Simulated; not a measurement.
# Ta, PBE: a self-consistent calculation at fixed positions

Program: an electronic-structure code (development build), plane waves with its own PAW datasets. The system is an isolated atom, molecule or cluster in a periodic box.

## Input

Lengths are in Å, energies in eV and positions fractional. Keys for the starting density, mixing and convergence are left out.

```yaml
crystal:
  lattice:
    - [10.867849, 0.0, 0.0]
    - [0.0, 11.510945, 0.0]
    - [0.0, 0.0, 11.515608]
  atoms:
    - { symbol: Ta, position: [0.5, 0.5, 0.5], spin: 3.0 }
kpoints:
  mp_grid: { grid: [1, 1, 1], shift: [0.0, 0.0, 0.0] }
magnetization:
  spin_polarized: true
scf:
  occupations: { method: fermi_dirac }
hamiltonian:
  pseudopotentials: { kind: paw }
  xc: pbe
basis:
  ecutwfc: 420
```

## Result

- Free energy: -9924.1449 eV per cell, -9924.1449 eV per atom (its zero depends on the PAW datasets)
- Energy extrapolated to zero smearing: -9924.0842 eV per cell
- Valence electrons: 13
- k-points at the start of the run: 1 (the crystal's symmetry wasn't imposed)
- Spin: collinear
- Total spin moment of the cell: about 3.0 μB

Electrons near each atom are the smooth valence density's integral over a sphere (radii in Å: Ta 1.40). The spheres may overlap, only waves up to 11 Å⁻¹ are summed, and the values aren't ionic charges. The spin moments are the program's own, from other spheres that don't overlap.

| Atom | Electrons | Spin moment, μB |
|---|---|---|
| Ta 1 | 10.73 | 3.00 |

Long-wave Fourier components of the smooth valence density, as its integral over the cell times exp(-iG·r), in electrons:

| h k l | d, Å | Re | Im |
|---|---|---|---|
| 0 0 1 | 11.516 | -12.2 | 0.00 |
| 0 1 0 | 11.511 | -12.2 | 0.00 |
| 1 0 0 | 10.868 | -12.2 | 0.00 |
| 0 1 1 | 8.141 | 11.6 | 0.00 |
| 0 1 -1 | 8.141 | 11.6 | 0.00 |
| 1 0 1 | 7.904 | 11.5 | 0.00 |
| 1 0 -1 | 7.904 | 11.5 | 0.00 |
| 1 1 0 | 7.902 | 11.5 | 0.00 |
| 1 -1 0 | 7.902 | 11.5 | 0.00 |
| 1 1 1 | 6.516 | -10.9 | 0.00 |
| 1 1 -1 | 6.516 | -10.9 | 0.00 |
| 1 -1 1 | 6.516 | -10.9 | 0.00 |
| 1 -1 -1 | 6.516 | -10.9 | 0.00 |
| 0 0 2 | 5.758 | 10.4 | 0.00 |

This state isn't known to be the ground state.
